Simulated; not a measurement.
# SbBa2CO5Nd, PBE: a self-consistent calculation at fixed positions

Program: an electronic-structure code (development build), plane waves with its own PAW datasets. The cell is a crystal's, with a point defect. It was generated, and needn't be a real material.

## Input

Lengths are in Å, energies in eV and positions fractional. Keys for the starting density, mixing and convergence are left out.

```yaml
crystal:
  lattice:
    - [-0.021481, 4.222014, 4.295916]
    - [4.348502, 0.015257, 4.259178]
    - [4.320858, 4.157632, 0.042901]
  atoms:
    - { symbol: Sb, position: [0.975038, 0.027634, 0.979426] }
    - { symbol: Ba, position: [0.256315, 0.244711, 0.278303] }
    - { symbol: Ba, position: [0.713911, 0.751165, 0.792154] }
    - { symbol: C, position: [0.789228, 0.242928, 0.205997] }
    - { symbol: O, position: [0.237585, 0.763259, 0.185698] }
    - { symbol: O, position: [0.259048, 0.732578, 0.748412] }
    - { symbol: O, position: [0.775736, 0.220481, 0.764524] }
    - { symbol: O, position: [0.228965, 0.238522, 0.774998] }
    - { symbol: O, position: [0.748691, 0.792516, 0.205658] }
    - { symbol: Nd, position: [0.481681, 0.498951, 0.482956] }
kpoints:
  mp_grid: { grid: [4, 4, 4], shift: [0.5, 0.0, 0.0] }
magnetization:
  spin_polarized: false
scf:
  occupations: { method: methfessel_paxton, width: 0.0112 }
  lower_state_search: "off"
hamiltonian:
  pseudopotentials: { kind: paw }
  xc: pbe
total_charge: -2
basis:
  ecutwfc: 420
```

## Result

- Free energy: -28779.9106 eV per cell, -2877.9911 eV per atom (its zero depends on the PAW datasets)
- Energy extrapolated to zero smearing: -28779.9104 eV per cell
- Valence electrons: 85
- k-points at the start of the run: 32
- Spin: not polarised

Electrons near each atom are the smooth valence density's integral over a sphere (radii in Å: Sb 1.40, Ba 1.40, C 1.06, O 0.95, Nd 1.40). The spheres may overlap, only waves up to 11 Å⁻¹ are summed, and the values aren't ionic charges.

| Atom | Electrons |
|---|---|
| Sb 1 | 14.72 |
| Ba 2 | 7.51 |
| Ba 3 | 7.53 |
| C 4 | 3.96 |
| O 5 | 5.78 |
| O 6 | 5.69 |
| O 7 | 5.92 |
| O 8 | 5.78 |
| O 9 | 5.77 |
| Nd 10 | 12.07 |

Long-wave Fourier components of the smooth valence density, as its integral over the cell times exp(-iG·r), in electrons:

| h k l | d, Å | Re | Im |
|---|---|---|---|
| 1 0 0 | 4.967 | 2.26 | -1.41 |
| 1 1 1 | 4.933 | 5.16 | 1.08 |
| 0 1 0 | 4.908 | 4.48 | -0.36 |
| 0 0 1 | 4.866 | 7.98 | 2.75 |
| 0 1 1 | 4.345 | 21.6 | 3.13 |
| 1 1 0 | 4.255 | 18.2 | -0.24 |
| 1 0 1 | 4.181 | 17.8 | 6.60 |
| 1 2 1 | 3.043 | 15.2 | 1.77 |
| 1 0 -1 | 3.038 | 15.4 | 2.18 |
| 1 -1 0 | 3.030 | 15.0 | 8.04 |
| 2 1 1 | 3.011 | 11.0 | 2.08 |
| 1 1 2 | 2.996 | 15.5 | -0.88 |
| 0 1 -1 | 2.955 | 11.5 | 0.37 |
| 1 -1 -1 | 2.618 | 3.72 | 4.14 |

This state isn't known to be the ground state.
